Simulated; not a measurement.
# Te6Ga6, PBE: a self-consistent calculation at fixed positions

Program: an electronic-structure code (development build), plane waves with its own PAW datasets. The cell is strained, with displaced atoms. It was generated, and needn't be a real material.

## Input

Lengths are in Å, energies in eV and positions fractional. Keys for the starting density, mixing and convergence are left out.

```yaml
crystal:
  lattice:
    - [0.052337, 4.103333, 0.006235]
    - [8.678747, -1.939958, -0.061228]
    - [-2.541195, -0.048965, -10.070189]
  atoms:
    - { symbol: Te, position: [0.502141, 0.92589, 0.180351] }
    - { symbol: Te, position: [0.534268, 0.078476, 0.827915] }
    - { symbol: Te, position: [0.173493, 0.321308, 0.553987] }
    - { symbol: Te, position: [0.846246, 0.678672, 0.440673] }
    - { symbol: Ga, position: [0.775813, 0.519015, 0.193073] }
    - { symbol: Ga, position: [0.254503, 0.47844, 0.792581] }
    - { symbol: Ga, position: [0.419607, 0.885104, 0.429833] }
    - { symbol: Ga, position: [0.551846, 0.131622, 0.57942] }
    - { symbol: Te, position: [0.132334, 0.306471, 0.186839] }
    - { symbol: Te, position: [0.857287, 0.702399, 0.826878] }
    - { symbol: Ga, position: [0.837404, 0.733473, 0.087844] }
    - { symbol: Ga, position: [0.112091, 0.283097, 0.91278] }
kpoints:
  mp_grid: { grid: [5, 2, 2], shift: [0.0, 0.5, 0.0] }
magnetization:
  spin_polarized: false
scf:
  occupations: { method: fermi_dirac }
  lower_state_search: "off"
hamiltonian:
  pseudopotentials: { kind: paw }
  xc: pbe
basis:
  ecutwfc: 420
```

## Result

- Free energy: -64581.2118 eV per cell, -5381.7677 eV per atom (its zero depends on the PAW datasets)
- Energy extrapolated to zero smearing: -64581.2111 eV per cell
- Valence electrons: 174
- k-points at the start of the run: 10
- Spin: not polarised

Electrons near each atom are the smooth valence density's integral over a sphere (radii in Å: Te 1.40, Ga 1.40). The spheres may overlap, only waves up to 11 Å⁻¹ are summed, and the values aren't ionic charges.

| Atom | Electrons |
|---|---|
| Te 1 | 14.17 |
| Te 2 | 14.11 |
| Te 3 | 14.20 |
| Te 4 | 14.15 |
| Ga 5 | 12.06 |
| Ga 6 | 12.07 |
| Ga 7 | 12.01 |
| Ga 8 | 12.07 |
| Te 9 | 14.07 |
| Te 10 | 14.09 |
| Ga 11 | 12.12 |
| Ga 12 | 12.00 |

Long-wave Fourier components of the smooth valence density, as the integral over the cell of the density times exp(-iG·r), in electrons:

| h k l | d, Å | Re | Im |
|---|---|---|---|
| 0 0 1 | 10.087 | 4.76 | -0.45 |
| 0 1 0 | 8.453 | -6.68 | -0.98 |
| 0 1 -1 | 7.404 | -25.8 | 1.92 |
| 0 1 1 | 5.831 | 11.8 | 1.24 |
| 0 0 2 | 5.043 | -7.13 | 0.44 |
| 0 1 -2 | 4.871 | 24.3 | 0.13 |
| 0 2 -1 | 4.278 | -24.4 | 1.78 |
| 0 2 0 | 4.226 | -19.2 | 2.99 |
| 1 0 0 | 4.009 | -0.15 | 2.71 |
| 1 -1 0 | 3.965 | -1.74 | 2.02 |
| 0 1 2 | 3.938 | -4.94 | 2.04 |
| 1 0 -1 | 3.804 | 0.74 | 9.22 |
| 1 -1 1 | 3.758 | 6.61 | 5.44 |
| 0 2 -2 | 3.702 | -42.1 | 0.66 |

This state isn't known to be the ground state.
